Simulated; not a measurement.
# Li, r2SCAN: a self-consistent calculation at fixed positions

Program: an electronic-structure code (development build), plane waves with its own PAW datasets. The system is an isolated atom, molecule or cluster in a periodic box.

## Input

Lengths are in Å, energies in eV and positions fractional. Keys for the starting density, mixing and convergence are left out.

```yaml
crystal:
  lattice:
    - [11.724599, 0.0, 0.0]
    - [0.0, 10.667858, 0.0]
    - [0.0, 0.0, 9.578471]
  atoms:
    - { symbol: Li, position: [0.366529, 0.451664, 0.781414] }
kpoints:
  mp_grid: { grid: [1, 1, 1], shift: [0.0, 0.0, 0.0] }
magnetization:
  spin_polarized: false
scf:
  occupations: { method: cold, width: 0.1841 }
  lower_state_search: "off"
hamiltonian:
  pseudopotentials: { kind: paw }
  xc: r2scan
basis:
  ecutwfc: 500
```

## Result

- Free energy: -203.2510 eV per cell, -203.2510 eV per atom (its zero depends on the PAW datasets)
- Energy extrapolated to zero smearing: -203.2308 eV per cell
- Valence electrons: 3
- k-points at the start of the run: 1
- Spin: not polarised

Electrons near each atom are the smooth valence density's integral over a sphere (radii in Å: Li 1.40). The spheres may overlap, only waves up to 11 Å⁻¹ are summed, and the values aren't ionic charges.

| Atom | Electrons |
|---|---|
| Li 1 | 2.18 |

Long-wave Fourier components of the smooth valence density, as its integral over the cell times exp(-iG·r), in electrons:

| h k l | d, Å | Re | Im |
|---|---|---|---|
| 1 0 0 | 11.725 | -1.84 | -2.05 |
| 0 1 0 | 10.668 | -2.58 | -0.81 |
| 0 0 1 | 9.579 | 0.52 | 2.59 |
| 1 1 0 | 7.891 | 1.05 | 2.30 |
| 1 -1 0 | 7.891 | 2.18 | 1.29 |
| 1 0 1 | 7.418 | 1.48 | -1.99 |
| 1 0 -1 | 7.418 | -2.13 | 1.26 |
| 0 1 1 | 7.127 | 0.26 | -2.43 |
| 0 1 -1 | 7.127 | -1.18 | 2.15 |
| 1 1 1 | 6.090 | -1.89 | 1.36 |
| 1 1 -1 | 6.090 | 2.26 | -0.53 |
| 1 -1 1 | 6.090 | -0.77 | 2.19 |
| 1 -1 -1 | 6.090 | 1.55 | -1.73 |
| 2 0 0 | 5.862 | -0.24 | 2.29 |

This state isn't known to be the ground state.
